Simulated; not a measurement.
# F6Cr2Ba2, a composed functional: a self-consistent calculation at fixed positions

Program: an electronic-structure code (development build), plane waves with its own PAW datasets. The cell is a known structure type with other elements put in, at an estimated volume. It was generated, and needn't be a real material.

## Input

Lengths are in Å, energies in eV and positions fractional. Keys for the starting density, mixing and convergence are left out.

```yaml
crystal:
  lattice:
    - [-0.370896, 5.757227, 0.0]
    - [2.694807, 2.878614, 4.239226]
    - [2.694807, 2.878614, -4.239226]
  atoms:
    - { symbol: F, position: [0.963, 0.239, 0.239] }
    - { symbol: F, position: [0.037, 0.761, 0.761] }
    - { symbol: F, position: [0.5, 0.2305, 0.7695] }
    - { symbol: F, position: [0.5, 0.7695, 0.2305] }
    - { symbol: F, position: [0.442, 0.278, 0.278] }
    - { symbol: F, position: [0.558, 0.722, 0.722] }
    - { symbol: Cr, position: [0.5, 0.5, 0.5] }
    - { symbol: Ba, position: [0.0, 0.2516, 0.7484] }
    - { symbol: Ba, position: [0.0, 0.7484, 0.2516] }
    - { symbol: Cr, position: [0.5, 0.0, 0.0] }
kpoints:
  mp_grid: { grid: [4, 4, 4], shift: [0.0, 0.0, 0.0] }
magnetization:
  spin_polarized: false
scf:
  occupations: { method: fermi_dirac }
  lower_state_search: "off"
hamiltonian:
  pseudopotentials: { kind: paw }
  xc: { exchange: r2scan, correlation: pbesol }
basis:
  ecutwfc: 500
```

## Result

- Free energy: -23595.9176 eV per cell, -2359.5918 eV per atom (its zero depends on the PAW datasets)
- Energy extrapolated to zero smearing: -23595.7458 eV per cell
- Valence electrons: 90
- k-points at the start of the run: 24
- Spin: not polarised

Electrons near each atom are the smooth valence density's integral over a sphere (radii in Å: F 0.96, Cr 1.40, Ba 1.40). The spheres may overlap, only waves up to 11 Å⁻¹ are summed, and the values aren't ionic charges.

| Atom | Electrons |
|---|---|
| F 1 | 6.79 |
| F 2 | 6.79 |
| F 3 | 6.79 |
| F 4 | 6.79 |
| F 5 | 6.81 |
| F 6 | 6.81 |
| Cr 7 | 13.85 |
| Ba 8 | 7.38 |
| Ba 9 | 7.38 |
| Cr 10 | 13.91 |

Long-wave Fourier components of the smooth valence density, as its integral over the cell times exp(-iG·r), in electrons:

| h k l | d, Å | Re | Im |
|---|---|---|---|
| 1 0 1 | 4.763 | -0.27 | 0.00 |
| 1 1 0 | 4.763 | -0.27 | 0.00 |
| 0 0 1 | 4.758 | 0.09 | 0.00 |
| 0 1 0 | 4.758 | 0.09 | 0.00 |
| 0 1 -1 | 4.239 | 24.4 | 0.00 |
| 1 0 0 | 4.205 | -23.5 | 0.00 |
| 1 1 1 | 3.943 | -23.2 | 0.00 |
| 1 1 -1 | 2.986 | -14.7 | 0.00 |
| 1 -1 1 | 2.986 | -14.7 | 0.00 |
| 1 0 2 | 2.887 | -13.7 | 0.00 |
| 1 2 0 | 2.887 | -13.7 | 0.00 |
| 2 1 1 | 2.879 | 16.7 | 0.00 |
| 0 1 1 | 2.874 | 14.8 | 0.00 |
| 1 2 -1 | 2.537 | 4.80 | 0.00 |

This state isn't known to be the ground state.
